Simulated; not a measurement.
# Si4Nd2Ru2, PBE +U: a self-consistent calculation at fixed positions

Program: an electronic-structure code (development build), plane waves with its own PAW datasets. The cell matches entry 2020236 of the Crystallography Open Database, at 0.993 times its volume per atom.

## Input

Lengths are in Å, energies in eV and positions fractional. Keys for the starting density, mixing and convergence are left out.

```yaml
crystal:
  lattice:
    - [4.4521765, 0.0, 0.0]
    - [0.0, 4.03619434, 0.0]
    - [-1.74211611, 0.0, 8.03721629]
  atoms:
    - { symbol: Si, position: [0.03642, 0.25, 0.09074] }
    - { symbol: Si, position: [0.96358, 0.75, 0.90926] }
    - { symbol: Si, position: [0.66571, 0.25, 0.49133] }
    - { symbol: Si, position: [0.33429, 0.75, 0.50867] }
    - { symbol: Nd, position: [0.41301, 0.25, 0.79904] }
    - { symbol: Nd, position: [0.58699, 0.75, 0.20096] }
    - { symbol: Ru, position: [0.11787, 0.25, 0.38695] }
    - { symbol: Ru, position: [0.88213, 0.75, 0.61305] }
kpoints:
  mp_grid: { grid: [4, 5, 3], shift: [0.0, 0.0, 0.0] }
magnetization:
  spin_polarized: true
scf:
  occupations: { method: fermi_dirac }
hamiltonian:
  pseudopotentials: { kind: paw }
  xc: pbe
  hubbard:
    projectors: all-electron-ortho-atomic
    sites: [{ species: Nd, l: f, u_eff: 4.09 }]
basis:
  ecutwfc: 420
```

## Result

- Free energy: -28967.9424 eV per cell, -3620.9928 eV per atom (its zero depends on the PAW datasets)
- Energy extrapolated to zero smearing: -28967.8940 eV per cell
- Valence electrons: 76
- k-points at the start of the run: 21
- Spin: collinear
- Total spin moment of the cell: about 6.2 μB

Electrons near each atom are the smooth valence density's integral over a sphere (radii in Å: Si 1.40, Nd 1.40, Ru 1.40). The spheres may overlap, only waves up to 11 Å⁻¹ are summed, and the values aren't ionic charges. The spin moments are the program's own, from other spheres that don't overlap.

| Atom | Electrons | Spin moment, μB |
|---|---|---|
| Si 1 | 3.51 | -0.01 |
| Si 2 | 3.51 | -0.01 |
| Si 3 | 4.09 | 0.00 |
| Si 4 | 4.09 | 0.00 |
| Nd 5 | 11.52 | 3.02 |
| Nd 6 | 11.52 | 3.02 |
| Ru 7 | 15.57 | -0.01 |
| Ru 8 | 15.57 | -0.01 |

Long-wave Fourier components of the smooth valence density, as its integral over the cell times exp(-iG·r), in electrons:

| h k l | d, Å | Re | Im |
|---|---|---|---|
| 0 0 1 | 8.037 | -16.1 | 0.00 |
| 1 0 0 | 4.351 | 4.49 | 0.00 |
| 1 0 -1 | 4.219 | -10.8 | 0.00 |
| 0 0 2 | 4.019 | -5.25 | 0.00 |
| 0 1 1 | 3.607 | -1.46 | 0.00 |
| 0 1 -1 | 3.607 | 1.46 | 0.00 |
| 1 0 1 | 3.526 | -14.4 | 0.00 |
| 1 0 -2 | 3.324 | -5.42 | 0.00 |
| 1 1 0 | 2.959 | -18.2 | 0.00 |
| 1 -1 0 | 2.959 | 18.2 | 0.00 |
| 1 1 -1 | 2.916 | 25.8 | 0.00 |
| 1 -1 -1 | 2.916 | -25.8 | 0.00 |
| 0 1 2 | 2.848 | 23.7 | 0.00 |
| 0 1 -2 | 2.848 | -23.7 | 0.00 |

This state isn't known to be the ground state. An open f shell has many self-consistent states, and a run often ends in a higher one.
